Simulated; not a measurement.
# Pt2Nb, a composed functional: a self-consistent calculation at fixed positions

Program: an electronic-structure code (development build), plane waves with its own PAW datasets. The cell is a known structure type with other elements put in, at an estimated volume. It was generated, and needn't be a real material.

## Input

Lengths are in Å, energies in eV and positions fractional. Keys for the starting density, mixing and convergence are left out.

```yaml
crystal:
  lattice:
    - [3.997301, 0.0, 0.0]
    - [-1.998651, 3.461768, 0.0]
    - [0.0, 0.0, 3.501548]
  atoms:
    - { symbol: Pt, position: [0.3333, 0.6667, 0.5] }
    - { symbol: Pt, position: [0.6666, 0.3333, 0.5] }
    - { symbol: Nb, position: [0.0, 0.0, 0.0] }
kpoints:
  mp_grid: { grid: [5, 5, 5], shift: [0.0, 0.0, 0.0] }
magnetization:
  spin_polarized: false
scf:
  occupations: { method: cold, width: 0.0149 }
  lower_state_search: "off"
hamiltonian:
  pseudopotentials: { kind: paw }
  xc:
    exchange: { pbe: { weight: 1.0, kappa: 0.677, mu: 0.1965 } }
    correlation: pbe
basis:
  ecutwfc: 420
```

## Result

- Free energy: -29499.5997 eV per cell, -9833.1999 eV per atom (its zero depends on the PAW datasets)
- Energy extrapolated to zero smearing: -29499.5996 eV per cell
- Valence electrons: 49
- k-points at the start of the run: 27
- Spin: not polarised

Electrons near each atom are the smooth valence density's integral over a sphere (radii in Å: Pt 1.40, Nb 1.40). The spheres may overlap, only waves up to 11 Å⁻¹ are summed, and the values aren't ionic charges.

| Atom | Electrons |
|---|---|
| Pt 1 | 17.77 |
| Pt 2 | 17.77 |
| Nb 3 | 11.23 |

Long-wave Fourier components of the smooth valence density, as the integral over the cell of the density times exp(-iG·r), in electrons:

| h k l | d, Å | Re | Im |
|---|---|---|---|
| 0 0 1 | 3.502 | -16.6 | 0.00 |
| 0 1 0 | 3.462 | -4.42 | 0.00 |
| 1 0 0 | 3.462 | -4.43 | 0.00 |
| 1 -1 0 | 3.462 | -4.43 | 0.00 |
| 0 1 1 | 2.462 | 13.9 | 0.00 |
| 0 1 -1 | 2.462 | 13.9 | 0.00 |
| 1 0 1 | 2.462 | 13.9 | 0.00 |
| 1 0 -1 | 2.462 | 13.9 | 0.00 |
| 1 -1 1 | 2.462 | 13.9 | 0.00 |
| 1 -1 -1 | 2.462 | 13.9 | 0.00 |
| 1 1 0 | 1.999 | 16.4 | 0.00 |
| 1 -2 0 | 1.999 | 16.4 | 0.00 |
| 2 -1 0 | 1.999 | 16.4 | 0.01 |
| 0 0 2 | 1.751 | 12.3 | 0.00 |

This state isn't known to be the ground state.
